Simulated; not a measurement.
# TlGd3, PBE: a self-consistent calculation at fixed positions

Program: an electronic-structure code (development build), plane waves with its own PAW datasets. The cell is a known structure type with other elements put in, then strained and with its atoms displaced. It was generated, and needn't be a real material.

## Input

Lengths are in Å, energies in eV and positions fractional. Keys for the starting density, mixing and convergence are left out.

```yaml
crystal:
  lattice:
    - [5.316806, 0.001821, -0.017984]
    - [0.001821, 5.189339, 0.073544]
    - [-0.017984, 0.073544, 5.244667]
  atoms:
    - { symbol: Tl, position: [0.979244, 0.976093, 0.03509] }
    - { symbol: Gd, position: [0.002567, 0.538189, 0.517454] }
    - { symbol: Gd, position: [0.484621, 0.988596, 0.507477] }
    - { symbol: Gd, position: [0.476863, 0.509374, 0.977246] }
kpoints:
  mp_grid: { grid: [4, 4, 4], shift: [0.5, 0.5, 0.0] }
magnetization:
  spin_polarized: false
scf:
  occupations: { method: fermi_dirac }
  lower_state_search: "off"
hamiltonian:
  pseudopotentials: { kind: paw }
  xc: pbe
basis:
  ecutwfc: 420
```

## Result

- Free energy: -39420.3659 eV per cell, -9855.0915 eV per atom (its zero depends on the PAW datasets)
- Energy extrapolated to zero smearing: -39419.0554 eV per cell
- Valence electrons: 67
- k-points at the start of the run: 32
- Spin: not polarised

Electrons near each atom are the smooth valence density's integral over a sphere (radii in Å: Tl 1.40, Gd 1.40). The spheres may overlap, only waves up to 11 Å⁻¹ are summed, and the values aren't ionic charges.

| Atom | Electrons |
|---|---|
| Tl 1 | 11.28 |
| Gd 2 | 15.80 |
| Gd 3 | 15.80 |
| Gd 4 | 15.79 |

Long-wave Fourier components of the smooth valence density, as its integral over the cell times exp(-iG·r), in electrons:

| h k l | d, Å | Re | Im |
|---|---|---|---|
| 1 0 0 | 5.317 | -4.07 | -2.43 |
| 0 0 1 | 5.243 | -4.49 | 2.10 |
| 0 1 0 | 5.188 | -3.89 | 6.95 |
| 1 0 -1 | 3.746 | -4.35 | 3.55 |
| 0 1 1 | 3.741 | -4.47 | -6.19 |
| 1 0 1 | 3.720 | -3.17 | -2.11 |
| 1 1 0 | 3.715 | -3.53 | 4.45 |
| 1 -1 0 | 3.712 | -3.70 | -0.67 |
| 0 1 -1 | 3.637 | -4.04 | 2.43 |
| 1 -1 -1 | 3.066 | 38.3 | 6.33 |
| 1 1 1 | 3.053 | 37.9 | 0.32 |
| 1 1 -1 | 3.009 | 37.3 | 3.42 |
| 1 -1 1 | 2.994 | 37.4 | 2.90 |
| 2 0 0 | 2.658 | 33.6 | 5.78 |

This state isn't known to be the ground state.
